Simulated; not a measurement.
# YTaSr2O6, PBE: a self-consistent calculation at fixed positions

Program: an electronic-structure code (development build), plane waves with its own PAW datasets. The cell is a known structure type with other elements put in, at an estimated volume. It was generated, and needn't be a real material.

## Input

Lengths are in Å, energies in eV and positions fractional. Keys for the starting density, mixing and convergence are left out.

```yaml
crystal:
  lattice:
    - [0.0, 4.079747, 4.079747]
    - [4.079747, 0.0, 4.079747]
    - [4.079747, 4.079747, 0.0]
  atoms:
    - { symbol: "Y", position: [0.0, 0.0, 0.0] }
    - { symbol: Ta, position: [0.5, 0.5, 0.5] }
    - { symbol: Sr, position: [0.25, 0.25, 0.25] }
    - { symbol: Sr, position: [0.75, 0.75, 0.75] }
    - { symbol: O, position: [0.74, 0.26, 0.26] }
    - { symbol: O, position: [0.26, 0.74, 0.26] }
    - { symbol: O, position: [0.26, 0.74, 0.74] }
    - { symbol: O, position: [0.74, 0.26, 0.74] }
    - { symbol: O, position: [0.26, 0.26, 0.74] }
    - { symbol: O, position: [0.74, 0.74, 0.26] }
kpoints:
  mp_grid: { grid: [4, 4, 4], shift: [0.0, 0.0, 0.0] }
magnetization:
  spin_polarized: false
scf:
  occupations: { method: cold, width: 0.048 }
  lower_state_search: "off"
hamiltonian:
  pseudopotentials: { kind: paw }
  xc: pbe
basis:
  ecutwfc: 420
```

## Result

- Free energy: -24289.7485 eV per cell, -2428.9748 eV per atom (its zero depends on the PAW datasets)
- Energy extrapolated to zero smearing: -24289.7485 eV per cell
- Valence electrons: 80
- k-points at the start of the run: 8
- Spin: not polarised

Electrons near each atom are the smooth valence density's integral over a sphere (radii in Å: Y 1.40, Ta 1.40, Sr 1.40, O 0.95). The spheres may overlap, only waves up to 11 Å⁻¹ are summed, and the values aren't ionic charges.

| Atom | Electrons |
|---|---|
| Y 1 | 9.62 |
| Ta 2 | 12.23 |
| Sr 3 | 7.99 |
| Sr 4 | 7.99 |
| O 5 | 5.79 |
| O 6 | 5.79 |
| O 7 | 5.79 |
| O 8 | 5.79 |
| O 9 | 5.79 |
| O 10 | 5.79 |

Long-wave Fourier components of the smooth valence density, as the integral over the cell of the density times exp(-iG·r), in electrons:

| h k l | d, Å | Re | Im |
|---|---|---|---|
| 0 0 1 | 4.711 | -3.59 | 0.00 |
| 0 1 0 | 4.711 | -3.59 | 0.00 |
| 1 0 0 | 4.711 | -3.59 | 0.00 |
| 1 1 1 | 4.711 | -3.59 | 0.00 |
| 0 1 1 | 4.080 | 13.8 | 0.00 |
| 1 0 1 | 4.080 | 13.8 | 0.00 |
| 1 1 0 | 4.080 | 13.8 | 0.00 |
| 0 1 -1 | 2.885 | 11.3 | 0.00 |
| 1 0 -1 | 2.885 | 11.3 | 0.00 |
| 1 1 2 | 2.885 | 11.3 | 0.00 |
| 1 2 1 | 2.885 | 11.3 | 0.00 |
| 1 -1 0 | 2.885 | 11.3 | 0.00 |
| 2 1 1 | 2.885 | 11.3 | 0.00 |
| 1 1 -1 | 2.460 | -0.35 | 0.00 |

This state isn't known to be the ground state.
